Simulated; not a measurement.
# Si2S2Zr2Bi2F2O2, r2SCAN: a self-consistent calculation at fixed positions

Program: an electronic-structure code (development build), plane waves with its own PAW datasets. The cell is a stack of two films. It was generated, and needn't be a real material.

## Input

Lengths are in Å, energies in eV and positions fractional. Keys for the starting density, mixing and convergence are left out.

```yaml
crystal:
  lattice:
    - [3.72035, 0.028769, -0.052656]
    - [0.028769, 3.608153, -0.00664]
    - [-0.211152, -0.026626, 14.564368]
  atoms:
    - { symbol: Si, position: [0.877969, 0.908047, 0.441818] }
    - { symbol: Si, position: [0.291589, 0.394483, 0.4514] }
    - { symbol: S, position: [0.825708, 0.294708, 0.221847] }
    - { symbol: S, position: [0.337106, 0.827318, 0.110598] }
    - { symbol: Zr, position: [0.834245, 0.277521, 0.058337] }
    - { symbol: Zr, position: [0.364736, 0.805123, 0.318175] }
    - { symbol: Bi, position: [0.609113, 0.708208, 0.870123] }
    - { symbol: Bi, position: [0.061328, 0.197342, 0.667596] }
    - { symbol: F, position: [0.491397, 0.720748, 0.597422] }
    - { symbol: F, position: [0.976785, 0.262032, 0.939726] }
    - { symbol: O, position: [0.415352, 0.174153, 0.784529] }
    - { symbol: O, position: [0.051453, 0.736741, 0.769476] }
kpoints:
  mp_grid: { grid: [5, 5, 2], shift: [0.5, 0.5, 0.0] }
magnetization:
  spin_polarized: false
scf:
  occupations: { method: fermi_dirac }
  lower_state_search: "off"
hamiltonian:
  pseudopotentials: { kind: paw }
  xc: r2scan
basis:
  ecutwfc: 500
```

## Result

- Free energy: -39058.9583 eV per cell, -3254.9132 eV per atom (its zero depends on the PAW datasets)
- Energy extrapolated to zero smearing: -39058.8770 eV per cell
- Valence electrons: 100
- k-points at the start of the run: 26
- Spin: not polarised

Electrons near each atom are the smooth valence density's integral over a sphere (radii in Å: Si 1.40, S 1.32, Zr 1.40, Bi 1.40, F 0.96, O 0.95). The spheres may overlap, only waves up to 11 Å⁻¹ are summed, and the values aren't ionic charges.

| Atom | Electrons |
|---|---|
| Si 1 | 3.54 |
| Si 2 | 3.52 |
| S 3 | 5.49 |
| S 4 | 5.47 |
| Zr 5 | 10.53 |
| Zr 6 | 10.05 |
| Bi 7 | 12.74 |
| Bi 8 | 12.62 |
| F 9 | 6.67 |
| F 10 | 6.89 |
| O 11 | 5.71 |
| O 12 | 5.68 |

Long-wave Fourier components of the smooth valence density, as its integral over the cell times exp(-iG·r), in electrons:

| h k l | d, Å | Re | Im |
|---|---|---|---|
| 0 0 1 | 14.560 | 9.75 | 14.7 |
| 0 0 2 | 7.280 | -9.14 | 1.85 |
| 0 0 3 | 4.853 | 7.05 | -0.19 |
| 1 0 0 | 3.719 | 1.26 | -0.65 |
| 0 0 4 | 3.640 | -10.7 | -7.06 |
| 1 0 -1 | 3.628 | 3.12 | 9.11 |
| 0 1 0 | 3.608 | 2.87 | 0.06 |
| 1 0 1 | 3.579 | 5.21 | 16.3 |
| 0 1 -1 | 3.505 | -4.75 | -7.35 |
| 0 1 1 | 3.499 | -1.76 | -7.52 |
| 1 0 -2 | 3.351 | 3.55 | 18.4 |
| 1 0 2 | 3.274 | 0.37 | 0.54 |
| 0 1 -2 | 3.237 | 7.83 | -3.16 |
| 0 1 2 | 3.228 | -17.1 | -6.40 |

This state isn't known to be the ground state.
